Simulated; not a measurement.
# Te2Fe2Se6, a composed functional: a self-consistent calculation at fixed positions

Program: an electronic-structure code (development build), plane waves with its own PAW datasets. The cell is a known structure type with other elements put in, at an estimated volume. It was generated, and needn't be a real material.

## Input

Lengths are in Å, energies in eV and positions fractional. Keys for the starting density, mixing and convergence are left out.

```yaml
crystal:
  lattice:
    - [6.566118, 0.0, 0.0]
    - [3.283059, -5.687537, 0.0]
    - [2.215849, 0.0, -7.158274]
  atoms:
    - { symbol: Te, position: [0.0571, 0.0, 0.8292] }
    - { symbol: Te, position: [0.9429, 0.0, 0.1708] }
    - { symbol: Fe, position: [0.3328, 0.3344, 0.0] }
    - { symbol: Fe, position: [0.6672, 0.6656, 0.0] }
    - { symbol: Se, position: [0.7508, 0.0, 0.7526] }
    - { symbol: Se, position: [0.2492, 0.0, 0.2474] }
    - { symbol: Se, position: [0.414, 0.6682, 0.7521] }
    - { symbol: Se, position: [0.9178, 0.6682, 0.2479] }
    - { symbol: Se, position: [0.586, 0.3318, 0.2479] }
    - { symbol: Se, position: [0.0822, 0.3318, 0.7521] }
kpoints:
  mp_grid: { grid: [4, 3, 3], shift: [0.0, 0.5, 0.0] }
magnetization:
  spin_polarized: false
scf:
  occupations: { method: methfessel_paxton, width: 0.0478 }
  lower_state_search: "off"
hamiltonian:
  pseudopotentials: { kind: paw }
  xc: { exchange: r2scan, correlation: pbesol }
basis:
  ecutwfc: 500
```

## Result

- Free energy: -55881.6484 eV per cell, -5588.1648 eV per atom (its zero depends on the PAW datasets)
- Energy extrapolated to zero smearing: -55881.6482 eV per cell
- Valence electrons: 160
- k-points at the start of the run: 19
- Spin: not polarised

Electrons near each atom are the smooth valence density's integral over a sphere (radii in Å: Te 1.40, Fe 1.40, Se 1.40). The spheres may overlap, only waves up to 11 Å⁻¹ are summed, and the values aren't ionic charges.

| Atom | Electrons |
|---|---|
| Te 1 | 14.82 |
| Te 2 | 14.82 |
| Fe 3 | 15.01 |
| Fe 4 | 15.01 |
| Se 5 | 15.21 |
| Se 6 | 15.21 |
| Se 7 | 15.21 |
| Se 8 | 15.22 |
| Se 9 | 15.21 |
| Se 10 | 15.22 |

Long-wave Fourier components of the smooth valence density, as its integral over the cell times exp(-iG·r), in electrons:

| h k l | d, Å | Re | Im |
|---|---|---|---|
| 0 0 1 | 7.158 | 44.6 | 0.00 |
| 0 1 0 | 5.688 | 12.4 | 0.00 |
| 1 0 0 | 5.493 | 10.8 | 0.00 |
| 1 1 0 | 5.493 | 10.8 | 0.00 |
| 1 0 1 | 5.032 | 5.46 | 0.00 |
| 1 1 1 | 5.032 | 5.46 | 0.00 |
| 0 1 1 | 4.453 | -2.16 | 0.00 |
| 0 1 -1 | 4.453 | -2.16 | 0.00 |
| 1 0 -1 | 3.897 | -9.98 | 0.00 |
| 1 1 -1 | 3.897 | -9.98 | 0.00 |
| 0 0 2 | 3.579 | -58.6 | 0.00 |
| 1 0 2 | 3.433 | -17.2 | 0.00 |
| 1 1 2 | 3.433 | -17.2 | 0.00 |
| 2 1 1 | 3.247 | 42.3 | 0.00 |

This state isn't known to be the ground state.
